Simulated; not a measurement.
# As2O6B2, PBE: a self-consistent calculation at fixed positions

Program: an electronic-structure code (development build), plane waves with its own PAW datasets. The cell is a known structure type with other elements put in, then strained and with its atoms displaced. It was generated, and needn't be a real material.

## Input

Lengths are in Å, energies in eV and positions fractional. Keys for the starting density, mixing and convergence are left out.

```yaml
crystal:
  lattice:
    - [2.361764, 4.053262, 0.022667]
    - [-2.405016, 4.078234, 0.03312]
    - [0.003575, -2.67709, 4.896588]
  atoms:
    - { symbol: As, position: [0.978366, 0.014601, 0.002023] }
    - { symbol: As, position: [0.510765, 0.513364, 0.526477] }
    - { symbol: O, position: [0.946266, 0.266871, 0.762693] }
    - { symbol: O, position: [0.539973, 0.93596, 0.757143] }
    - { symbol: O, position: [0.235128, 0.561669, 0.759287] }
    - { symbol: O, position: [0.076359, 0.742219, 0.268105] }
    - { symbol: O, position: [0.44564, 0.06175, 0.26505] }
    - { symbol: O, position: [0.766904, 0.434929, 0.264801] }
    - { symbol: B, position: [0.220275, 0.25631, 0.749905] }
    - { symbol: B, position: [0.736659, 0.7418, 0.231041] }
kpoints:
  mp_grid: { grid: [5, 5, 4], shift: [0.5, 0.0, 0.5] }
magnetization:
  spin_polarized: false
scf:
  occupations: { method: fermi_dirac }
  lower_state_search: "off"
hamiltonian:
  pseudopotentials: { kind: paw }
  xc: pbe
basis:
  ecutwfc: 420
```

## Result

- Free energy: -13427.0547 eV per cell, -1342.7055 eV per atom (its zero depends on the PAW datasets)
- Energy extrapolated to zero smearing: -13427.0547 eV per cell
- Valence electrons: 72
- k-points at the start of the run: 50
- Spin: not polarised

Electrons near each atom are the smooth valence density's integral over a sphere (radii in Å: As 1.40, O 0.95, B 1.15). The spheres may overlap, only waves up to 11 Å⁻¹ are summed, and the values aren't ionic charges.

| Atom | Electrons |
|---|---|
| As 1 | 14.24 |
| As 2 | 14.47 |
| O 3 | 6.01 |
| O 4 | 5.83 |
| O 5 | 5.83 |
| O 6 | 5.78 |
| O 7 | 5.79 |
| O 8 | 5.83 |
| B 9 | 4.87 |
| B 10 | 4.11 |

Long-wave Fourier components of the smooth valence density, as its integral over the cell times exp(-iG·r), in electrons:

| h k l | d, Å | Re | Im |
|---|---|---|---|
| 0 0 1 | 4.915 | -0.25 | 1.89 |
| 0 1 0 | 3.989 | -0.93 | -0.11 |
| 1 0 0 | 3.947 | 0.69 | 1.16 |
| 1 1 -1 | 3.905 | -1.00 | 1.16 |
| 0 1 -1 | 3.588 | 16.5 | 0.18 |
| 1 1 0 | 3.581 | 15.0 | -2.32 |
| 1 0 -1 | 3.574 | 15.7 | 2.15 |
| 0 1 1 | 2.765 | 22.2 | -3.80 |
| 1 0 1 | 2.744 | 22.9 | -0.68 |
| 1 1 -2 | 2.712 | 23.3 | 3.34 |
| 0 0 2 | 2.457 | -7.58 | 0.49 |
| 1 1 1 | 2.403 | 1.04 | 1.99 |
| 1 0 -2 | 2.389 | -0.58 | -0.50 |
| 0 1 -2 | 2.388 | 0.72 | -2.40 |

This state isn't known to be the ground state.
